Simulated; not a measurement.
# Cu4Sb2, r2SCAN: a self-consistent calculation at fixed positions

Program: an electronic-structure code (development build), plane waves with its own PAW datasets. The cell is a known structure type with other elements put in, then strained and with its atoms displaced. It was generated, and needn't be a real material.

## Input

Lengths are in Å, energies in eV and positions fractional. Keys for the starting density, mixing and convergence are left out.

```yaml
crystal:
  lattice:
    - [2.133686, 3.714258, -0.003614]
    - [-2.15263, 3.725195, 0.002931]
    - [-0.007976, -0.000481, 5.217396]
  atoms:
    - { symbol: Cu, position: [0.288049, 0.295068, 0.222298] }
    - { symbol: Cu, position: [0.602043, 0.660718, 0.766117] }
    - { symbol: Cu, position: [0.996262, 0.03147, 0.033533] }
    - { symbol: Cu, position: [0.991482, 0.96767, 0.533573] }
    - { symbol: Sb, position: [0.333775, 0.350192, 0.746969] }
    - { symbol: Sb, position: [0.724513, 0.651492, 0.228436] }
kpoints:
  mp_grid: { grid: [5, 5, 4], shift: [0.5, 0.5, 0.0] }
magnetization:
  spin_polarized: false
scf:
  occupations: { method: cold, width: 0.1595 }
  lower_state_search: "off"
hamiltonian:
  pseudopotentials: { kind: paw }
  xc: r2scan
basis:
  ecutwfc: 500
```

## Result

- Free energy: -39518.5993 eV per cell, -6586.4332 eV per atom (its zero depends on the PAW datasets)
- Energy extrapolated to zero smearing: -39518.5966 eV per cell
- Valence electrons: 106
- k-points at the start of the run: 51
- Spin: not polarised

Electrons near each atom are the smooth valence density's integral over a sphere (radii in Å: Cu 1.40, Sb 1.40). The spheres may overlap, only waves up to 11 Å⁻¹ are summed, and the values aren't ionic charges.

| Atom | Electrons |
|---|---|
| Cu 1 | 19.33 |
| Cu 2 | 19.22 |
| Cu 3 | 18.87 |
| Cu 4 | 18.69 |
| Sb 5 | 13.59 |
| Sb 6 | 13.72 |

Long-wave Fourier components of the smooth valence density, as its integral over the cell times exp(-iG·r), in electrons:

| h k l | d, Å | Re | Im |
|---|---|---|---|
| 0 0 1 | 5.217 | 6.15 | 0.28 |
| 0 1 0 | 3.722 | 6.03 | -1.64 |
| 1 1 0 | 3.720 | 4.35 | -4.45 |
| 1 0 0 | 3.706 | 8.36 | -3.44 |
| 0 1 1 | 3.034 | -15.0 | -9.66 |
| 1 1 -1 | 3.029 | -8.81 | -21.4 |
| 1 1 1 | 3.029 | 3.07 | 6.69 |
| 0 1 -1 | 3.026 | 10.8 | -1.95 |
| 1 0 -1 | 3.025 | 4.44 | 10.7 |
| 1 0 1 | 3.017 | -8.20 | -12.1 |
| 0 0 2 | 2.609 | -16.7 | -15.5 |
| 1 2 0 | 2.151 | 53.8 | 12.5 |
| 1 -1 0 | 2.143 | 58.7 | 3.62 |
| 2 1 0 | 2.142 | 50.8 | 15.2 |

This state isn't known to be the ground state.
